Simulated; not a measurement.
# CaAl2Ge2, PBE: a self-consistent calculation at fixed positions

Program: an electronic-structure code (development build), plane waves with its own PAW datasets. The cell matches entry 8101147 of the Crystallography Open Database, at 0.991 times its volume per atom.

## Input

Lengths are in Å, energies in eV and positions fractional. Keys for the starting density, mixing and convergence are left out.

```yaml
crystal:
  lattice:
    - [4.163691, 0.0, 0.0]
    - [-2.081846, 3.605867, 0.0]
    - [0.0, 0.0, 7.155718]
  atoms:
    - { symbol: Ca, position: [0.0, 0.0, 0.0] }
    - { symbol: Al, position: [0.3333, 0.6667, 0.6293] }
    - { symbol: Al, position: [0.6667, 0.3333, 0.3707] }
    - { symbol: Ge, position: [0.3333, 0.6667, 0.26217] }
    - { symbol: Ge, position: [0.6667, 0.3333, 0.73783] }
kpoints:
  mp_grid: { grid: [5, 5, 3], shift: [0.0, 0.0, 0.0] }
magnetization:
  spin_polarized: false
scf:
  occupations: { method: cold, width: 0.0474 }
  lower_state_search: "off"
hamiltonian:
  pseudopotentials: { kind: paw }
  xc: pbe
basis:
  ecutwfc: 420
```

## Result

- Free energy: -11483.7144 eV per cell, -2296.7429 eV per atom (its zero depends on the PAW datasets)
- Energy extrapolated to zero smearing: -11483.7140 eV per cell
- Valence electrons: 44
- k-points at the start of the run: 24
- Spin: not polarised

Electrons near each atom are the smooth valence density's integral over a sphere (radii in Å: Ca 1.40, Al 1.40, Ge 1.40). The spheres may overlap, only waves up to 11 Å⁻¹ are summed, and the values aren't ionic charges.

| Atom | Electrons |
|---|---|
| Ca 1 | 8.51 |
| Al 2 | 2.17 |
| Al 3 | 2.17 |
| Ge 4 | 13.21 |
| Ge 5 | 13.21 |

Long-wave Fourier components of the smooth valence density, as its integral over the cell times exp(-iG·r), in electrons:

| h k l | d, Å | Re | Im |
|---|---|---|---|
| 0 0 1 | 7.156 | 3.66 | 0.00 |
| 0 1 0 | 3.606 | -5.25 | 0.00 |
| 1 0 0 | 3.606 | -5.25 | 0.00 |
| 1 -1 0 | 3.606 | -5.26 | 0.00 |
| 0 0 2 | 3.578 | -14.9 | 0.00 |
| 0 1 1 | 3.220 | 23.8 | 0.00 |
| 0 1 -1 | 3.220 | -9.57 | 0.00 |
| 1 0 1 | 3.220 | -9.57 | 0.00 |
| 1 0 -1 | 3.220 | 23.8 | 0.00 |
| 1 -1 1 | 3.220 | 23.8 | 0.00 |
| 1 -1 -1 | 3.220 | -9.56 | 0.00 |
| 0 1 2 | 2.540 | 11.4 | 0.00 |
| 0 1 -2 | 2.540 | 15.5 | 0.00 |
| 1 0 2 | 2.540 | 15.5 | 0.00 |

This state isn't known to be the ground state.
